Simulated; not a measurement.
# Pt4Hg2Sn2, PBE: a self-consistent calculation at fixed positions

Program: an electronic-structure code (development build), plane waves with its own PAW datasets. The cell is a known structure type with other elements put in, then strained and with its atoms displaced. It was generated, and needn't be a real material.

## Input

Lengths are in Å, energies in eV and positions fractional. Keys for the starting density, mixing and convergence are left out.

```yaml
crystal:
  lattice:
    - [2.202325, 3.812006, 0.014049]
    - [-2.20233, 3.812009, -0.00217]
    - [0.032449, 0.013722, 8.880399]
  atoms:
    - { symbol: Pt, position: [0.274128, 0.315781, 0.586475] }
    - { symbol: Pt, position: [0.625151, 0.702732, 0.095677] }
    - { symbol: Pt, position: [0.279548, 0.382676, 0.934404] }
    - { symbol: Pt, position: [0.69915, 0.680531, 0.44983] }
    - { symbol: Hg, position: [0.384944, 0.247234, 0.218042] }
    - { symbol: Hg, position: [0.688151, 0.632013, 0.73379] }
    - { symbol: Sn, position: [0.012008, 0.969113, 0.006183] }
    - { symbol: Sn, position: [0.010779, 0.985294, 0.509675] }
kpoints:
  mp_grid: { grid: [5, 5, 2], shift: [0.5, 0.5, 0.0] }
magnetization:
  spin_polarized: false
scf:
  occupations: { method: fermi_dirac }
  lower_state_search: "off"
hamiltonian:
  pseudopotentials: { kind: paw }
  xc: pbe
basis:
  ecutwfc: 420
```

## Result

- Free energy: -89764.2191 eV per cell, -11220.5274 eV per atom (its zero depends on the PAW datasets)
- Energy extrapolated to zero smearing: -89764.1648 eV per cell
- Valence electrons: 140
- k-points at the start of the run: 26
- Spin: not polarised

Electrons near each atom are the smooth valence density's integral over a sphere (radii in Å: Pt 1.40, Hg 1.40, Sn 1.40). The spheres may overlap, only waves up to 11 Å⁻¹ are summed, and the values aren't ionic charges.

| Atom | Electrons |
|---|---|
| Pt 1 | 17.32 |
| Pt 2 | 17.31 |
| Pt 3 | 17.24 |
| Pt 4 | 17.32 |
| Hg 5 | 18.87 |
| Hg 6 | 18.74 |
| Sn 7 | 12.70 |
| Sn 8 | 12.72 |

Long-wave Fourier components of the smooth valence density, as its integral over the cell times exp(-iG·r), in electrons:

| h k l | d, Å | Re | Im |
|---|---|---|---|
| 0 0 1 | 8.880 | 0.74 | 1.27 |
| 0 0 2 | 4.440 | 23.5 | -18.5 |
| 0 1 0 | 3.814 | -14.8 | 2.55 |
| 1 0 0 | 3.814 | -15.0 | -1.65 |
| 1 1 0 | 3.812 | -30.5 | -3.44 |
| 1 0 1 | 3.514 | -7.76 | 1.65 |
| 0 1 -1 | 3.510 | 3.34 | 10.3 |
| 1 1 1 | 3.507 | 11.8 | 8.86 |
| 1 1 -1 | 3.499 | -0.84 | 5.66 |
| 0 1 1 | 3.498 | -5.89 | -13.7 |
| 1 0 -1 | 3.494 | -3.39 | -17.3 |
| 0 0 3 | 2.960 | -7.81 | 0.63 |
| 1 0 2 | 2.905 | 19.6 | 2.06 |
| 0 1 -2 | 2.900 | 13.7 | 8.46 |

This state isn't known to be the ground state.
